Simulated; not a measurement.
# C4La2B4, PBE: a self-consistent calculation at fixed positions

Program: an electronic-structure code (development build), plane waves with its own PAW datasets. The cell is strained, with displaced atoms. It was generated, and needn't be a real material.

## Input

Lengths are in Å, energies in eV and positions fractional. Keys for the starting density, mixing and convergence are left out.

```yaml
crystal:
  lattice:
    - [3.75441, 0.042528, -0.073957]
    - [0.042528, 3.827393, -0.056562]
    - [-0.153334, -0.117269, 7.847022]
  atoms:
    - { symbol: C, position: [0.187585, 0.501497, 0.252362] }
    - { symbol: C, position: [0.491083, 0.830539, 0.760207] }
    - { symbol: C, position: [0.825756, 0.457413, 0.256239] }
    - { symbol: C, position: [0.518926, 0.18052, 0.738912] }
    - { symbol: La, position: [0.994242, 0.003933, 0.004276] }
    - { symbol: La, position: [0.998885, 0.018166, 0.491226] }
    - { symbol: B, position: [0.501777, 0.178043, 0.242635] }
    - { symbol: B, position: [0.241803, 0.492024, 0.755618] }
    - { symbol: B, position: [0.50892, 0.75335, 0.262307] }
    - { symbol: B, position: [0.757525, 0.479226, 0.733168] }
kpoints:
  mp_grid: { grid: [5, 5, 3], shift: [0.0, 0.0, 0.0] }
magnetization:
  spin_polarized: false
scf:
  occupations: { method: fermi_dirac }
  lower_state_search: "off"
hamiltonian:
  pseudopotentials: { kind: paw }
  xc: pbe
basis:
  ecutwfc: 420
```

## Result

- Free energy: -14129.4734 eV per cell, -1412.9473 eV per atom (its zero depends on the PAW datasets)
- Energy extrapolated to zero smearing: -14129.4254 eV per cell
- Valence electrons: 50
- k-points at the start of the run: 38
- Spin: not polarised

Electrons near each atom are the smooth valence density's integral over a sphere (radii in Å: C 1.06, La 1.40, B 1.15). The spheres may overlap, only waves up to 11 Å⁻¹ are summed, and the values aren't ionic charges.

| Atom | Electrons |
|---|---|
| C 1 | 4.48 |
| C 2 | 4.46 |
| C 3 | 4.50 |
| C 4 | 4.69 |
| La 5 | 8.35 |
| La 6 | 8.39 |
| B 7 | 3.55 |
| B 8 | 3.51 |
| B 9 | 3.69 |
| B 10 | 3.64 |

Long-wave Fourier components of the smooth valence density, as its integral over the cell times exp(-iG·r), in electrons:

| h k l | d, Å | Re | Im |
|---|---|---|---|
| 0 0 1 | 7.840 | -0.49 | -0.82 |
| 0 0 2 | 3.920 | -7.60 | 0.48 |
| 0 1 0 | 3.825 | 5.49 | -1.78 |
| 1 0 0 | 3.752 | 4.32 | 0.46 |
| 0 1 -1 | 3.478 | 0.49 | -2.39 |
| 1 0 -1 | 3.436 | 0.12 | 4.02 |
| 0 1 1 | 3.399 | 0.18 | 3.61 |
| 1 0 1 | 3.334 | -0.16 | -4.38 |
| 0 1 -2 | 2.779 | 11.9 | 0.16 |
| 1 0 -2 | 2.764 | 11.4 | -0.22 |
| 1 1 0 | 2.708 | 2.96 | -0.47 |
| 0 1 2 | 2.699 | 9.74 | 0.36 |
| 1 0 2 | 2.659 | 11.2 | 0.21 |
| 1 -1 0 | 2.650 | 0.99 | 1.12 |

This state isn't known to be the ground state.
